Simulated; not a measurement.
# P2U2, PBE: a self-consistent calculation at fixed positions

Program: an electronic-structure code (development build), plane waves with its own PAW datasets. The cell matches entry 1539553 of the Crystallography Open Database, at 1.047 times its volume per atom.

## Input

Lengths are in Å, energies in eV and positions fractional. Keys for the starting density, mixing and convergence are left out.

```yaml
crystal:
  lattice:
    - [0.0, 5.68718421, 5.68718421]
    - [2.84359211, 0.0, 2.84359211]
    - [2.84359211, 2.84359211, 0.0]
  atoms:
    - { symbol: P, position: [0.0, 0.0, 0.0] }
    - { symbol: P, position: [0.5, 0.0, 0.0] }
    - { symbol: U, position: [0.25, 0.5, 0.5] }
    - { symbol: U, position: [0.75, 0.5, 0.5] }
kpoints:
  mp_grid: { grid: [3, 6, 6], shift: [0.0, 0.0, 0.0] }
magnetization:
  spin_polarized: true
scf:
  occupations: { method: tetrahedron }
hamiltonian:
  pseudopotentials: { kind: paw }
  xc: pbe
basis:
  ecutwfc: 420
```

## Result

- Free energy: -29696.2858 eV per cell, -7424.0714 eV per atom (its zero depends on the PAW datasets)
- Valence electrons: 38
- k-points at the start of the run: 56 (the crystal's symmetry wasn't imposed)
- Spin: collinear
- Total spin moment of the cell: about 4.5 μB

Electrons near each atom are the smooth valence density's integral over a sphere (radii in Å: P 1.39, U 1.40). The spheres may overlap, only waves up to 11 Å⁻¹ are summed, and the values aren't ionic charges. The spin moments are the program's own, from other spheres that don't overlap.

| Atom | Electrons | Spin moment, μB |
|---|---|---|
| P 1 | 4.75 | -0.07 |
| P 2 | 4.75 | -0.07 |
| U 3 | 10.85 | 1.88 |
| U 4 | 10.85 | 1.88 |

Long-wave Fourier components of the smooth valence density, as the integral over the cell of the density times exp(-iG·r), in electrons:

| h k l | d, Å | Re | Im |
|---|---|---|---|
| 0 0 1 | 3.284 | -8.12 | 0.00 |
| 0 1 0 | 3.284 | -8.12 | 0.00 |
| 2 1 1 | 3.284 | -8.12 | 0.00 |
| 2 0 0 | 3.284 | -8.12 | 0.00 |
| 0 1 1 | 2.844 | 13.0 | 0.00 |
| 2 0 1 | 2.844 | 13.0 | 0.00 |
| 2 1 0 | 2.844 | 13.0 | 0.00 |
| 2 1 2 | 2.011 | 4.81 | 0.00 |
| 0 1 -1 | 2.011 | 4.81 | 0.00 |
| 2 2 1 | 2.011 | 4.81 | 0.00 |
| 2 -1 0 | 2.011 | 4.81 | 0.00 |
| 2 0 -1 | 2.011 | 4.81 | 0.00 |
| 4 1 1 | 2.011 | 4.81 | 0.00 |
| 2 2 2 | 1.715 | -2.21 | 0.00 |

This state isn't known to be the ground state. An open f shell has many self-consistent states, and a run often ends in a higher one.
